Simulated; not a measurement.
# WI, B3LYP5: a self-consistent calculation at fixed positions

Program: an electronic-structure code (development build), plane waves with its own PAW datasets. The system is an isolated atom, molecule or cluster in a periodic box.

## Input

Lengths are in Å, energies in eV and positions fractional. Keys for the starting density, mixing and convergence are left out.

```yaml
crystal:
  lattice:
    - [12.373216, 0.0, 0.0]
    - [0.0, 12.373216, 0.0]
    - [0.0, 0.0, 12.373216]
  atoms:
    - { symbol: W, position: [0.5, 0.5, 0.297950668], spin: 4.0 }
    - { symbol: I, position: [0.5, 0.5, 0.702049332], spin: -1.0 }
kpoints:
  mp_grid: { grid: [1, 1, 1], shift: [0, 0, 0] }
magnetization:
  spin_polarized: true
scf:
  occupations: { method: methfessel_paxton, width: 0.0602 }
hamiltonian:
  pseudopotentials: { kind: paw }
  xc: b3lyp5
basis:
  ecutwfc: 420
```

## Result

- Free energy: -17903.5389 eV per cell, -8951.7695 eV per atom (its zero depends on the PAW datasets)
- Energy extrapolated to zero smearing: -17903.5389 eV per cell
- Valence electrons: 31
- k-points at the start of the run: 1
- Spin: collinear
- Total spin moment of the cell: about 5.0 μB

Electrons near each atom are the smooth valence density's integral over a sphere (radii in Å: W 1.40, I 1.40). The spheres may overlap, only waves up to 11 Å⁻¹ are summed, and the values aren't ionic charges. The spin moments are the program's own, from other spheres that don't overlap.

| Atom | Electrons | Spin moment, μB |
|---|---|---|
| W 1 | 11.96 | 5.39 |
| I 2 | 14.94 | -0.66 |

Long-wave Fourier components of the smooth valence density, as its integral over the cell times exp(-iG·r), in electrons:

| h k l | d, Å | Re | Im |
|---|---|---|---|
| 0 0 1 | 12.373 | -8.87 | 3.35 |
| 0 1 0 | 12.373 | -29.7 | 0.00 |
| 1 0 0 | 12.373 | -29.7 | 0.00 |
| 0 1 1 | 8.749 | 8.52 | -3.25 |
| 0 1 -1 | 8.749 | 8.52 | 3.25 |
| 1 0 1 | 8.749 | 8.52 | -3.25 |
| 1 0 -1 | 8.749 | 8.52 | 3.25 |
| 1 1 0 | 8.749 | 28.5 | 0.00 |
| 1 -1 0 | 8.749 | 28.5 | 0.00 |
| 1 1 1 | 7.144 | -8.19 | 3.15 |
| 1 1 -1 | 7.144 | -8.19 | -3.15 |
| 1 -1 1 | 7.144 | -8.19 | 3.15 |
| 1 -1 -1 | 7.144 | -8.19 | -3.15 |
| 0 0 2 | 6.187 | -21.9 | -1.90 |

This state isn't known to be the ground state.
